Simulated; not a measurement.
# Cu2ZnSnS4, r2SCAN: a self-consistent calculation at fixed positions

Program: an electronic-structure code (development build), plane waves with its own PAW datasets. The cell matches entry 4328658 of the Crystallography Open Database, at 1.045 times its volume per atom.

## Input

Lengths are in Å, energies in eV and positions fractional. Keys for the starting density, mixing and convergence are left out.

```yaml
crystal:
  lattice:
    - [-2.75708967, 2.75708967, 5.504641]
    - [2.75708967, -2.75708967, 5.504641]
    - [2.75708967, 2.75708967, -5.504641]
  atoms:
    - { symbol: Cu, position: [0.0, 0.0, 0.0] }
    - { symbol: Cu, position: [0.75, 0.25, 0.5] }
    - { symbol: Zn, position: [0.25, 0.75, 0.5] }
    - { symbol: Sn, position: [0.5, 0.5, 0.0] }
    - { symbol: S, position: [0.37161, 0.88441, 0.9996] }
    - { symbol: S, position: [0.11559, 0.11519, 0.4872] }
    - { symbol: S, position: [0.88481, 0.37201, 0.0004] }
    - { symbol: S, position: [0.62799, 0.62839, 0.5128] }
kpoints:
  mp_grid: { grid: [4, 4, 5], shift: [0.0, 0.0, 0.0] }
magnetization:
  spin_polarized: false
scf:
  occupations: { method: cold, width: 0.0104 }
  lower_state_search: "off"
hamiltonian:
  pseudopotentials: { kind: paw }
  xc: r2scan
basis:
  ecutwfc: 500
```

## Result

- Free energy: -26254.5154 eV per cell, -3281.8144 eV per atom (its zero depends on the PAW datasets)
- Energy extrapolated to zero smearing: -26254.5154 eV per cell
- Valence electrons: 88
- k-points at the start of the run: 42
- Spin: not polarised

Electrons near each atom are the smooth valence density's integral over a sphere (radii in Å: Cu 1.40, Zn 1.40, Sn 1.40, S 1.32). The spheres may overlap, only waves up to 11 Å⁻¹ are summed, and the values aren't ionic charges.

| Atom | Electrons |
|---|---|
| Cu 1 | 18.56 |
| Cu 2 | 18.57 |
| Zn 3 | 11.36 |
| Sn 4 | 12.29 |
| S 5 | 5.42 |
| S 6 | 5.42 |
| S 7 | 5.42 |
| S 8 | 5.42 |

Long-wave Fourier components of the smooth valence density, as its integral over the cell times exp(-iG·r), in electrons:

| h k l | d, Å | Re | Im |
|---|---|---|---|
| 1 1 -1 | 5.505 | 0.15 | 0.00 |
| 0 1 0 | 4.930 | 6.60 | -6.79 |
| 0 1 -1 | 4.930 | 6.60 | 6.79 |
| 1 0 0 | 4.930 | 6.60 | 6.79 |
| 1 0 -1 | 4.930 | 6.60 | -6.79 |
| 0 0 1 | 3.899 | 0.20 | 0.00 |
| 1 -1 0 | 3.899 | 0.20 | 0.00 |
| 0 2 -1 | 3.182 | 47.0 | 11.6 |
| 1 1 0 | 3.182 | 47.0 | -11.6 |
| 1 1 -2 | 3.182 | 47.0 | -11.6 |
| 2 0 -1 | 3.182 | 47.0 | 11.6 |
| 1 2 -2 | 3.055 | 6.28 | -6.26 |
| 1 2 -1 | 3.055 | 6.28 | 6.26 |
| 2 1 -2 | 3.055 | 6.28 | 6.26 |

This state isn't known to be the ground state.
